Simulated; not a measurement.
# Sn2P2O6H2, r2SCAN: a self-consistent calculation at fixed positions

Program: an electronic-structure code (development build), plane waves with its own PAW datasets. The cell is a known structure type with other elements put in, at an estimated volume, with no exact symmetry. It was generated, and needn't be a real material.

## Input

Lengths are in Å, energies in eV and positions fractional. Keys for the starting density, mixing and convergence are left out.

```yaml
crystal:
  lattice:
    - [4.62146646, -0.18868914, 4.18220184]
    - [3.53753719, -6.2144291, 0.24831635]
    - [2.30566496, 0.10390659, -4.09365708]
  atoms:
    - { symbol: Sn, position: [0.761188, 0.27172, 0.825787] }
    - { symbol: Sn, position: [0.029627, 0.726296, 0.58052] }
    - { symbol: P, position: [0.340395, 0.295445, 0.211396] }
    - { symbol: P, position: [0.656537, 0.724078, 0.031879] }
    - { symbol: O, position: [0.573677, 0.156855, 0.196523] }
    - { symbol: O, position: [0.792124, 0.835063, 0.839973] }
    - { symbol: O, position: [0.140624, 0.450146, 0.998572] }
    - { symbol: O, position: [0.599694, 0.567036, 0.911601] }
    - { symbol: O, position: [0.375607, 0.404989, 0.444907] }
    - { symbol: O, position: [0.79958, 0.600225, 0.348061] }
    - { symbol: H, position: [0.255573, 0.148667, 0.379009] }
    - { symbol: H, position: [0.420282, 0.854714, 0.97849] }
kpoints:
  mp_grid: { grid: [4, 3, 4], shift: [0.5, 0.0, 0.0] }
magnetization:
  spin_polarized: false
scf:
  occupations: { method: fermi_dirac, width: 0.0109 }
  lower_state_search: "off"
hamiltonian:
  pseudopotentials: { kind: paw }
  xc: r2scan
basis:
  ecutwfc: 500
```

## Result

- Free energy: -17037.8886 eV per cell, -1419.8241 eV per atom (its zero depends on the PAW datasets)
- Energy extrapolated to zero smearing: -17037.8886 eV per cell
- Valence electrons: 76
- k-points at the start of the run: 24
- Spin: not polarised

Electrons near each atom are the smooth valence density's integral over a sphere (radii in Å: Sn 1.40, P 1.39, O 0.95, H 0.66). The spheres may overlap, only waves up to 11 Å⁻¹ are summed, and the values aren't ionic charges.

| Atom | Electrons |
|---|---|
| Sn 1 | 11.98 |
| Sn 2 | 12.09 |
| P 3 | 11.16 |
| P 4 | 9.13 |
| O 5 | 6.04 |
| O 6 | 5.81 |
| O 7 | 6.25 |
| O 8 | 6.02 |
| O 9 | 5.96 |
| O 10 | 6.04 |
| H 11 | 0.73 |
| H 12 | 0.86 |

Long-wave Fourier components of the smooth valence density, as its integral over the cell times exp(-iG·r), in electrons:

| h k l | d, Å | Re | Im |
|---|---|---|---|
| 0 1 0 | 6.161 | -17.6 | 0.91 |
| 1 1 0 | 5.565 | -4.01 | 17.9 |
| 1 0 0 | 5.337 | 0.63 | 15.8 |
| 0 0 1 | 4.340 | 5.52 | 6.48 |
| 0 1 1 | 4.249 | -6.00 | -7.57 |
| 1 0 -1 | 4.116 | 1.93 | 0.41 |
| 1 1 -1 | 3.530 | -2.01 | -22.8 |
| 1 2 0 | 3.489 | 1.36 | -8.76 |
| 1 -1 -1 | 3.325 | 0.27 | 18.1 |
| 1 1 1 | 3.324 | 1.04 | 1.32 |
| 1 -1 0 | 3.322 | 1.54 | -9.86 |
| 0 1 -1 | 3.108 | 5.19 | -7.36 |
| 0 2 0 | 3.080 | -13.4 | -0.95 |
| 2 1 0 | 3.036 | 5.26 | 11.5 |

This state isn't known to be the ground state.
